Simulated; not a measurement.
# LaS2Na, a composed functional: a self-consistent calculation at fixed positions

Program: an electronic-structure code (development build), plane waves with its own PAW datasets. The cell is a known structure type with other elements put in, at an estimated volume. It was generated, and needn't be a real material.

## Input

Lengths are in Å, energies in eV and positions fractional. Keys for the starting density, mixing and convergence are left out.

```yaml
crystal:
  lattice:
    - [4.019849, 0.0, 0.0]
    - [-2.009925, 3.481296, 0.0]
    - [-2.009925, 1.160432, 7.15201]
  atoms:
    - { symbol: La, position: [0.5, 0.5, 0.5] }
    - { symbol: S, position: [0.2337, 0.7663, 0.7011] }
    - { symbol: S, position: [0.7663, 0.2337, 0.2989] }
    - { symbol: Na, position: [0.0, 0.0, 0.0] }
kpoints:
  mp_grid: { grid: [3, 3, 2], shift: [0, 0, 0] }
magnetization:
  spin_polarized: false
scf:
  occupations: { method: fermi_dirac }
hamiltonian:
  pseudopotentials: { kind: paw }
  xc:
    exchange: pbe
    correlation: pbe
    exx: [{ coeff: 0.344, omega: 0.569 }, { coeff: 0.074 }]
basis:
  ecutwfc: 420
```

## Result

The hybrid ran on the mesh above. Its free energy and density were then corrected to a 5×5×3 mesh, by adding the change that a PBE run showed between the two meshes.

- Free energy: -9555.1859 eV per cell, -2388.7965 eV per atom (its zero depends on the PAW datasets)
- Valence electrons: 32
- k-points at the start of the run: 8
- Spin: not polarised

Electrons near each atom are the smooth valence density's integral over a sphere (radii in Å: La 1.40, S 1.32, Na 1.40). The spheres may overlap, only waves up to 11 Å⁻¹ are summed, and the values aren't ionic charges.

| Atom | Electrons |
|---|---|
| La 1 | 8.31 |
| S 2 | 5.49 |
| S 3 | 5.49 |
| Na 4 | 8.15 |

Long-wave Fourier components of the smooth valence density, as its integral over the cell times exp(-iG·r), in electrons:

| h k l | d, Å | Re | Im |
|---|---|---|---|
| 0 0 1 | 7.152 | -3.85 | 0.00 |
| 0 0 2 | 3.576 | 6.53 | 0.00 |
| 1 0 0 | 3.436 | 2.79 | 0.00 |
| 1 -1 -1 | 3.436 | 2.79 | 0.00 |
| 0 1 0 | 3.436 | 2.79 | 0.00 |
| 1 0 -1 | 3.311 | 5.37 | 0.00 |
| 1 -1 0 | 3.311 | 5.36 | 0.00 |
| 0 1 1 | 3.311 | 5.37 | 0.00 |
| 0 1 -1 | 2.920 | 15.2 | 0.00 |
| 1 0 1 | 2.920 | 15.2 | 0.00 |
| 1 -1 -2 | 2.920 | 15.2 | 0.00 |
| 1 0 -2 | 2.704 | 5.23 | 0.00 |
| 0 1 2 | 2.704 | 5.23 | 0.00 |
| 1 -1 1 | 2.704 | 5.23 | 0.00 |

This state isn't known to be the ground state.
